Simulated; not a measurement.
# BiKS2, a composed functional: a self-consistent calculation at fixed positions

Program: an electronic-structure code (development build), plane waves with its own PAW datasets. The cell is strained, with displaced atoms. It was generated, and needn't be a real material.

## Input

Lengths are in Å, energies in eV and positions fractional. Keys for the starting density, mixing and convergence are left out.

```yaml
crystal:
  lattice:
    - [2.056559, 3.577712, -0.008677]
    - [-2.048623, 3.57313, -0.005114]
    - [-0.008999, -2.397814, 7.408336]
  atoms:
    - { symbol: Bi, position: [0.061673, 0.963178, 0.032663] }
    - { symbol: K, position: [0.58979, 0.357005, 0.503581] }
    - { symbol: S, position: [0.755745, 0.716665, 0.205616] }
    - { symbol: S, position: [0.26621, 0.363165, 0.794474] }
kpoints:
  mp_grid: { grid: [5, 5, 3], shift: [0.0, 0.5, 0.0] }
magnetization:
  spin_polarized: false
scf:
  occupations: { method: fermi_dirac }
  lower_state_search: "off"
hamiltonian:
  pseudopotentials: { kind: paw }
  xc: { exchange: { rpbe: 0.52, b88: 0.48 }, correlation: lyp }
basis:
  ecutwfc: 420
```

## Result

- Free energy: -15769.3745 eV per cell, -3942.3436 eV per atom (its zero depends on the PAW datasets)
- Energy extrapolated to zero smearing: -15769.3744 eV per cell
- Valence electrons: 36
- k-points at the start of the run: 38
- Spin: not polarised

Electrons near each atom are the smooth valence density's integral over a sphere (radii in Å: Bi 1.40, K 1.40, S 1.32). The spheres may overlap, only waves up to 11 Å⁻¹ are summed, and the values aren't ionic charges.

| Atom | Electrons |
|---|---|
| Bi 1 | 12.72 |
| K 2 | 7.88 |
| S 3 | 5.41 |
| S 4 | 5.32 |

Long-wave Fourier components of the smooth valence density, as the integral over the cell of the density times exp(-iG·r), in electrons:

| h k l | d, Å | Re | Im |
|---|---|---|---|
| 0 0 1 | 7.404 | 7.91 | -2.40 |
| 0 0 2 | 3.702 | 8.39 | -4.01 |
| 1 1 -1 | 3.532 | 5.09 | -2.09 |
| 1 0 0 | 3.517 | 3.35 | -0.26 |
| 0 1 0 | 3.512 | 2.30 | -1.73 |
| 1 1 0 | 3.400 | 8.56 | 2.28 |
| 1 0 -1 | 3.397 | 7.16 | -4.07 |
| 0 1 -1 | 3.388 | 5.20 | 9.79 |
| 1 1 -2 | 3.011 | 17.5 | 2.16 |
| 1 0 1 | 2.994 | 15.9 | -7.51 |
| 0 1 1 | 2.994 | 14.9 | 2.99 |
| 1 0 -2 | 2.784 | 0.85 | 2.69 |
| 1 1 1 | 2.780 | -0.75 | -3.00 |
| 0 1 -2 | 2.777 | 2.58 | 0.61 |

This state isn't known to be the ground state.
